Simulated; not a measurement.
# Al2S8P2, revPBE: a self-consistent calculation at fixed positions

Program: an electronic-structure code (development build), plane waves with its own PAW datasets. The cell is strained, with displaced atoms. It was generated, and needn't be a real material.

## Input

Lengths are in Å, energies in eV and positions fractional. Keys for the starting density, mixing and convergence are left out.

```yaml
crystal:
  lattice:
    - [5.455849, 0.016975, 0.009723]
    - [0.017156, 5.538617, -0.004788]
    - [0.015685, -0.007642, 8.776821]
  atoms:
    - { symbol: Al, position: [0.457645, 0.978165, 0.509307] }
    - { symbol: S, position: [0.19158, 0.266619, 0.12805] }
    - { symbol: S, position: [0.840688, 0.744143, 0.120867] }
    - { symbol: S, position: [0.197457, 0.724438, 0.847074] }
    - { symbol: S, position: [0.8229, 0.223795, 0.892079] }
    - { symbol: Al, position: [0.026105, 0.013345, 0.9773] }
    - { symbol: S, position: [0.737118, 0.760979, 0.609218] }
    - { symbol: S, position: [0.249372, 0.212607, 0.633331] }
    - { symbol: S, position: [0.792685, 0.225932, 0.373292] }
    - { symbol: S, position: [0.220376, 0.803825, 0.372244] }
    - { symbol: P, position: [0.029291, 0.53001, 0.019792] }
    - { symbol: P, position: [0.967515, 0.014688, 0.514686] }
kpoints:
  mp_grid: { grid: [4, 3, 2], shift: [0.0, 0.5, 0.0] }
magnetization:
  spin_polarized: false
scf:
  occupations: { method: fermi_dirac, width: 0.019 }
  lower_state_search: "off"
hamiltonian:
  pseudopotentials: { kind: paw }
  xc: revpbe
basis:
  ecutwfc: 420
```

## Result

- Free energy: -9832.1400 eV per cell, -819.3450 eV per atom (its zero depends on the PAW datasets)
- Energy extrapolated to zero smearing: -9832.1400 eV per cell
- Valence electrons: 64
- k-points at the start of the run: 14
- Spin: not polarised

Electrons near each atom are the smooth valence density's integral over a sphere (radii in Å: Al 1.40, S 1.32, P 1.39). The spheres may overlap, only waves up to 11 Å⁻¹ are summed, and the values aren't ionic charges.

| Atom | Electrons |
|---|---|
| Al 1 | 3.19 |
| S 2 | 5.71 |
| S 3 | 5.86 |
| S 4 | 5.53 |
| S 5 | 5.69 |
| Al 6 | 3.75 |
| S 7 | 5.53 |
| S 8 | 5.52 |
| S 9 | 5.52 |
| S 10 | 5.55 |
| P 11 | 5.96 |
| P 12 | 5.47 |

Long-wave Fourier components of the smooth valence density, as the integral over the cell of the density times exp(-iG·r), in electrons:

| h k l | d, Å | Re | Im |
|---|---|---|---|
| 0 0 1 | 8.777 | -0.37 | 0.27 |
| 0 1 0 | 5.538 | 6.66 | 0.20 |
| 1 0 0 | 5.456 | 16.6 | -1.42 |
| 0 1 -1 | 4.688 | -8.15 | -1.39 |
| 0 1 1 | 4.680 | -9.27 | 0.10 |
| 1 0 1 | 4.641 | 7.46 | -2.73 |
| 1 0 -1 | 4.626 | 5.98 | 1.10 |
| 0 0 2 | 4.388 | 8.27 | -0.97 |
| 1 1 0 | 3.899 | 0.32 | 0.23 |
| 1 -1 0 | 3.875 | 0.17 | 1.04 |
| 1 1 1 | 3.565 | -2.52 | 2.72 |
| 1 1 -1 | 3.561 | -2.50 | 2.71 |
| 1 -1 1 | 3.550 | -4.13 | 1.45 |
| 1 -1 -1 | 3.540 | -2.06 | -0.16 |

This state isn't known to be the ground state.
